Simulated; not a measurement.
# Rh3BY, PBE with spin-orbit coupling: a self-consistent calculation at fixed positions

Program: an electronic-structure code (development build), plane waves with its own PAW datasets. The cell is a known structure type with other elements put in, at an estimated volume. It was generated, and needn't be a real material.

## Input

Lengths are in Å, energies in eV and positions fractional. Keys for the starting density, mixing and convergence are left out.

```yaml
crystal:
  lattice:
    - [4.150797, 0.0, 0.0]
    - [0.0, 4.150797, 0.0]
    - [0.0, 0.0, 4.150797]
  atoms:
    - { symbol: Rh, position: [0.0, 0.5, 0.5] }
    - { symbol: Rh, position: [0.5, 0.0, 0.5] }
    - { symbol: Rh, position: [0.5, 0.5, 0.0] }
    - { symbol: B, position: [0.5, 0.5, 0.5] }
    - { symbol: "Y", position: [0.0, 0.0, 0.0] }
kpoints:
  mp_grid: { grid: [4, 4, 4], shift: [0.5, 0.5, 0.5] }
magnetization:
  noncollinear: true
  spin_orbit: true
scf:
  occupations: { method: fermi_dirac }
hamiltonian:
  pseudopotentials: { kind: paw_fr }
  xc: pbe
basis:
  ecutwfc: 420
```

## Result

- Free energy: -23223.2913 eV per cell, -4644.6583 eV per atom (its zero depends on the PAW datasets)
- Energy extrapolated to zero smearing: -23223.2418 eV per cell
- Valence electrons: 65
- k-points at the start of the run: 4
- Spin: spinor wavefunctions, with every site's spin moment under 0.01 μB

Electrons near each atom are the smooth valence density's integral over a sphere (radii in Å: Rh 1.40, B 1.15, Y 1.40). The spheres may overlap, only waves up to 11 Å⁻¹ are summed, and the values aren't ionic charges.

| Atom | Electrons |
|---|---|
| Rh 1 | 16.53 |
| Rh 2 | 16.53 |
| Rh 3 | 16.53 |
| B 4 | 3.52 |
| Y 5 | 9.04 |

Long-wave Fourier components of the smooth valence density, as its integral over the cell times exp(-iG·r), in electrons:

| h k l | d, Å | Re | Im |
|---|---|---|---|
| 0 0 1 | 4.151 | -8.01 | 0.00 |
| 0 1 0 | 4.151 | -8.01 | 0.00 |
| 1 0 0 | 4.151 | -8.01 | 0.00 |
| 0 1 1 | 2.935 | -4.11 | 0.00 |
| 0 1 -1 | 2.935 | -4.11 | 0.00 |
| 1 0 1 | 2.935 | -4.11 | 0.00 |
| 1 0 -1 | 2.935 | -4.11 | 0.00 |
| 1 1 0 | 2.935 | -4.11 | 0.00 |
| 1 -1 0 | 2.935 | -4.11 | 0.00 |
| 1 1 1 | 2.397 | 28.5 | 0.00 |
| 1 1 -1 | 2.397 | 28.5 | 0.00 |
| 1 -1 1 | 2.397 | 28.5 | 0.00 |
| 1 -1 -1 | 2.397 | 28.5 | 0.00 |
| 0 0 2 | 2.075 | 24.7 | 0.00 |

This state isn't known to be the ground state.
